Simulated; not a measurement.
# AuNaBa4O8, r2SCAN: a self-consistent calculation at fixed positions

Program: an electronic-structure code (development build), plane waves with its own PAW datasets. The cell is strained, with displaced atoms. It was generated, and needn't be a real material.

## Input

Lengths are in Å, energies in eV and positions fractional. Keys for the starting density, mixing and convergence are left out.

```yaml
crystal:
  lattice:
    - [0.052456, 5.762565, 0.242032]
    - [6.024342, 0.052456, -0.09089]
    - [3.156176, 2.593881, -7.884154]
  atoms:
    - { symbol: Au, position: [0.01142, 0.032853, 0.983219] }
    - { symbol: Na, position: [0.485286, 0.498355, 0.995928] }
    - { symbol: Ba, position: [0.607276, 0.148359, 0.754685] }
    - { symbol: Ba, position: [0.096762, 0.616105, 0.760339] }
    - { symbol: Ba, position: [0.358223, 0.876867, 0.251365] }
    - { symbol: Ba, position: [0.8616, 0.390407, 0.256417] }
    - { symbol: O, position: [0.364433, 0.340732, 0.2876] }
    - { symbol: O, position: [0.669158, 0.64456, 0.701925] }
    - { symbol: O, position: [0.275714, 0.286089, 0.482821] }
    - { symbol: O, position: [0.74417, 0.73251, 0.500551] }
    - { symbol: O, position: [0.223791, 0.238497, 0.010597] }
    - { symbol: O, position: [0.249628, 0.773429, 0.000278] }
    - { symbol: O, position: [0.750827, 0.734661, 0.000126] }
    - { symbol: O, position: [0.741793, 0.219655, 0.996992] }
kpoints:
  mp_grid: { grid: [3, 3, 3], shift: [0.5, 0.5, 0.5] }
magnetization:
  spin_polarized: false
scf:
  occupations: { method: fermi_dirac }
  lower_state_search: "off"
hamiltonian:
  pseudopotentials: { kind: paw }
  xc: r2scan
basis:
  ecutwfc: 500
```

## Result

- Free energy: -43061.3661 eV per cell, -3075.8119 eV per atom (its zero depends on the PAW datasets)
- Energy extrapolated to zero smearing: -43061.3660 eV per cell
- Valence electrons: 116
- k-points at the start of the run: 14
- Spin: not polarised

Electrons near each atom are the smooth valence density's integral over a sphere (radii in Å: Au 1.40, Na 1.40, Ba 1.40, O 0.95). The spheres may overlap, only waves up to 11 Å⁻¹ are summed, and the values aren't ionic charges.

| Atom | Electrons |
|---|---|
| Au 1 | 18.40 |
| Na 2 | 8.78 |
| Ba 3 | 7.33 |
| Ba 4 | 7.34 |
| Ba 5 | 7.32 |
| Ba 6 | 7.31 |
| O 7 | 5.56 |
| O 8 | 5.55 |
| O 9 | 5.49 |
| O 10 | 5.47 |
| O 11 | 5.73 |
| O 12 | 5.63 |
| O 13 | 5.57 |
| O 14 | 5.71 |

Long-wave Fourier components of the smooth valence density, as its integral over the cell times exp(-iG·r), in electrons:

| h k l | d, Å | Re | Im |
|---|---|---|---|
| 0 0 1 | 7.937 | 35.1 | 1.05 |
| 0 1 1 | 5.689 | 5.11 | -2.71 |
| 0 1 0 | 5.573 | -0.33 | -3.96 |
| 1 0 0 | 5.551 | 1.52 | -0.79 |
| 1 0 1 | 5.268 | 1.15 | 0.05 |
| 1 1 1 | 4.199 | 20.6 | -4.04 |
| 1 -1 0 | 4.117 | 21.3 | -2.81 |
| 1 0 -1 | 4.062 | 19.4 | -4.73 |
| 0 1 2 | 4.037 | 17.7 | 0.65 |
| 0 0 2 | 3.968 | 23.0 | 4.82 |
| 0 1 -1 | 3.915 | 18.6 | -3.50 |
| 1 -1 -1 | 3.780 | 7.49 | 2.05 |
| 1 1 0 | 3.771 | 6.61 | -2.96 |
| 1 0 2 | 3.744 | 15.0 | 0.85 |

This state isn't known to be the ground state.
